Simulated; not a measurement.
# Sn4Pd4Gd4, r2SCAN: a self-consistent calculation at fixed positions

Program: an electronic-structure code (development build), plane waves with its own PAW datasets. The cell is strained, with displaced atoms. It was generated, and needn't be a real material.

## Input

Lengths are in Å, energies in eV and positions fractional. Keys for the starting density, mixing and convergence are left out.

```yaml
crystal:
  lattice:
    - [7.289625, 0.111488, 0.148908]
    - [0.070821, 4.415014, 0.064545]
    - [0.162682, 0.111007, 7.892439]
  atoms:
    - { symbol: Sn, position: [0.271299, 0.241744, 0.421777] }
    - { symbol: Sn, position: [0.204419, 0.757812, 0.913023] }
    - { symbol: Sn, position: [0.769409, 0.295751, 0.124841] }
    - { symbol: Sn, position: [0.694152, 0.786401, 0.560054] }
    - { symbol: Pd, position: [0.246327, 0.243357, 0.106583] }
    - { symbol: Pd, position: [0.316348, 0.783441, 0.561403] }
    - { symbol: Pd, position: [0.710497, 0.309415, 0.402376] }
    - { symbol: Pd, position: [0.822199, 0.725685, 0.904945] }
    - { symbol: Gd, position: [0.986347, 0.240428, 0.688509] }
    - { symbol: Gd, position: [0.515136, 0.733806, 0.171948] }
    - { symbol: Gd, position: [0.505663, 0.248898, 0.789726] }
    - { symbol: Gd, position: [0.990355, 0.714754, 0.29501] }
kpoints:
  mp_grid: { grid: [3, 4, 3], shift: [0.5, 0.0, 0.5] }
magnetization:
  spin_polarized: false
scf:
  occupations: { method: fermi_dirac }
  lower_state_search: standard
hamiltonian:
  pseudopotentials: { kind: paw }
  xc: r2scan
basis:
  ecutwfc: 500
```

## Result

- Free energy: -89457.2834 eV per cell, -7454.7736 eV per atom (its zero depends on the PAW datasets)
- Energy extrapolated to zero smearing: -89456.9947 eV per cell
- Valence electrons: 200
- k-points at the start of the run: 19
- Spin: not polarised

Electrons near each atom are the smooth valence density's integral over a sphere (radii in Å: Sn 1.40, Pd 1.40, Gd 1.40). The spheres may overlap, only waves up to 11 Å⁻¹ are summed, and the values aren't ionic charges.

| Atom | Electrons |
|---|---|
| Sn 1 | 12.73 |
| Sn 2 | 12.45 |
| Sn 3 | 12.85 |
| Sn 4 | 12.63 |
| Pd 5 | 17.49 |
| Pd 6 | 17.60 |
| Pd 7 | 17.87 |
| Pd 8 | 17.42 |
| Gd 9 | 15.90 |
| Gd 10 | 16.01 |
| Gd 11 | 15.86 |
| Gd 12 | 15.95 |

Long-wave Fourier components of the smooth valence density, as its integral over the cell times exp(-iG·r), in electrons:

| h k l | d, Å | Re | Im |
|---|---|---|---|
| 0 0 1 | 7.885 | -4.39 | -7.19 |
| 1 0 0 | 7.282 | -4.08 | 3.45 |
| 1 0 1 | 5.461 | 4.93 | 0.51 |
| 1 0 -1 | 5.245 | 2.17 | -2.60 |
| 0 1 0 | 4.412 | -6.91 | 0.42 |
| 0 0 2 | 3.943 | 2.12 | -3.50 |
| 0 1 1 | 3.897 | -5.95 | 14.0 |
| 1 1 0 | 3.826 | -4.31 | -9.00 |
| 0 1 -1 | 3.806 | -2.16 | -5.81 |
| 1 -1 0 | 3.724 | -1.02 | -14.4 |
| 2 0 0 | 3.641 | -27.8 | 7.34 |
| 1 0 2 | 3.527 | -18.1 | 2.22 |
| 1 1 1 | 3.505 | -13.9 | 11.5 |
| 1 0 -2 | 3.410 | 6.17 | -18.2 |

This state isn't known to be the ground state.
